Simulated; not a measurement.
# Ta2O5, PBE: a self-consistent calculation at fixed positions

Program: an electronic-structure code (development build), plane waves with its own PAW datasets. The cell is strained, with displaced atoms. It was generated, and needn't be a real material.

## Input

Lengths are in Å, energies in eV and positions fractional. Keys for the starting density, mixing and convergence are left out.

```yaml
crystal:
  lattice:
    - [2.63973663, 2.34687754, 0.01727458]
    - [2.63547853, -2.34214272, 0.0438914]
    - [1.78062776, 0.03315303, -5.56209057]
  atoms:
    - { symbol: Ta, position: [0.2340819, 0.22102342, 0.73265705] }
    - { symbol: Ta, position: [0.76738104, 0.77793137, 0.27368431] }
    - { symbol: O, position: [0.36161554, 0.02539642, 0.06961276] }
    - { symbol: O, position: [0.97930545, 0.64354366, 0.9400947] }
    - { symbol: O, position: [0.76588901, 0.4179899, 0.67520596] }
    - { symbol: O, position: [0.59490901, 0.2274345, 0.33248786] }
    - { symbol: O, position: [0.19370707, 0.79396036, 0.48447601] }
kpoints:
  mp_grid: { grid: [5, 5, 3], shift: [0.0, 0.5, 0.5] }
magnetization:
  spin_polarized: false
scf:
  occupations: { method: fermi_dirac }
  lower_state_search: "off"
hamiltonian:
  pseudopotentials: { kind: paw }
  xc: pbe
basis:
  ecutwfc: 420
```

## Result

- Free energy: -22703.0007 eV per cell, -3243.2858 eV per atom (its zero depends on the PAW datasets)
- Energy extrapolated to zero smearing: -22702.9997 eV per cell
- Valence electrons: 56
- k-points at the start of the run: 38
- Spin: not polarised

Electrons near each atom are the smooth valence density's integral over a sphere (radii in Å: Ta 1.40, O 0.95). The spheres may overlap, only waves up to 11 Å⁻¹ are summed, and the values aren't ionic charges.

| Atom | Electrons |
|---|---|
| Ta 1 | 11.71 |
| Ta 2 | 12.13 |
| O 3 | 5.75 |
| O 4 | 5.74 |
| O 5 | 5.93 |
| O 6 | 6.02 |
| O 7 | 5.80 |

Long-wave Fourier components of the smooth valence density, as its integral over the cell times exp(-iG·r), in electrons:

| h k l | d, Å | Re | Im |
|---|---|---|---|
| 0 0 1 | 5.582 | -3.09 | -0.70 |
| 0 1 0 | 3.437 | 2.17 | 0.53 |
| 1 0 0 | 3.431 | 1.34 | -0.09 |
| 1 0 1 | 3.239 | 11.1 | 4.58 |
| 0 1 1 | 3.215 | 11.7 | -5.99 |
| 0 0 2 | 2.791 | -5.96 | 1.19 |
| 0 1 -1 | 2.704 | -6.99 | 7.88 |
| 1 0 -1 | 2.684 | -6.24 | -7.70 |
| 1 1 1 | 2.603 | -2.60 | -0.52 |
| 1 1 0 | 2.521 | -8.38 | 0.47 |
| 1 0 2 | 2.426 | -0.40 | -6.74 |
| 0 1 2 | 2.404 | -2.30 | 7.56 |
| 1 -1 0 | 2.344 | -2.16 | -14.4 |
| 1 1 2 | 2.224 | -3.19 | 1.73 |

This state isn't known to be the ground state.
